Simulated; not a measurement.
# CeN, PBE +U: a self-consistent calculation at fixed positions

Program: an electronic-structure code (development build), plane waves with its own PAW datasets. The cell is a known structure type with other elements put in, at an estimated volume. It was generated, and needn't be a real material.

## Input

Lengths are in Å, energies in eV and positions fractional. Keys for the starting density, mixing and convergence are left out.

```yaml
crystal:
  lattice:
    - [0.0, 2.46981215, 2.46981215]
    - [2.46981215, 0.0, 2.46981215]
    - [2.46981215, 2.46981215, 0.0]
  atoms:
    - { symbol: Ce, position: [0.0, 0.0, 0.0], spin: 1.0 }
    - { symbol: "N", position: [0.5, 0.5, 0.5] }
kpoints:
  mp_grid: { grid: [6, 6, 6], shift: [0.0, 0.0, 0.0] }
magnetization:
  spin_polarized: true
scf:
  occupations: { method: fermi_dirac }
hamiltonian:
  pseudopotentials: { kind: paw }
  xc: pbe
  hubbard:
    projectors: all-electron-ortho-atomic
    sites: [{ species: Ce, l: f, u_eff: 5.88 }]
basis:
  ecutwfc: 420
```

## Result

- Free energy: -6960.8290 eV per cell, -3480.4145 eV per atom (its zero depends on the PAW datasets)
- Energy extrapolated to zero smearing: -6960.8224 eV per cell
- Valence electrons: 17
- k-points at the start of the run: 16
- Spin: collinear
- Total spin moment of the cell: about 1.0 μB

Electrons near each atom are the smooth valence density's integral over a sphere (radii in Å: Ce 1.40, N 1.02). The spheres may overlap, only waves up to 11 Å⁻¹ are summed, and the values aren't ionic charges. The spin moments are the program's own, from other spheres that don't overlap.

| Atom | Electrons | Spin moment, μB |
|---|---|---|
| Ce 1 | 9.59 | 0.90 |
| N 2 | 4.91 | -0.02 |

Eigenvalues of the Hubbard occupation matrices (spin up; spin down):

- Ce 1 4f: 0.01 0.01 0.01 0.02 0.02 0.02 0.95; 0.00 0.01 0.01 0.01 0.02 0.02 0.02

Long-wave Fourier components of the smooth valence density, as its integral over the cell times exp(-iG·r), in electrons:

| h k l | d, Å | Re | Im |
|---|---|---|---|
| 0 0 1 | 2.852 | 0.88 | 0.00 |
| 0 1 0 | 2.852 | 0.88 | 0.00 |
| 1 0 0 | 2.852 | 0.88 | 0.00 |
| 1 1 1 | 2.852 | 0.88 | 0.00 |
| 0 1 1 | 2.470 | 6.04 | 0.00 |
| 1 0 1 | 2.470 | 6.04 | 0.00 |
| 1 1 0 | 2.470 | 6.04 | 0.00 |
| 0 1 -1 | 1.746 | 2.17 | 0.00 |
| 1 0 -1 | 1.746 | 2.17 | 0.00 |
| 1 1 2 | 1.746 | 2.17 | 0.00 |
| 1 2 1 | 1.746 | 2.17 | 0.00 |
| 1 -1 0 | 1.746 | 2.17 | 0.00 |
| 2 1 1 | 1.746 | 2.17 | 0.00 |
| 0 1 2 | 1.489 | -1.17 | 0.00 |

This state isn't known to be the ground state. An open f shell has many self-consistent states, and a run often ends in a higher one.
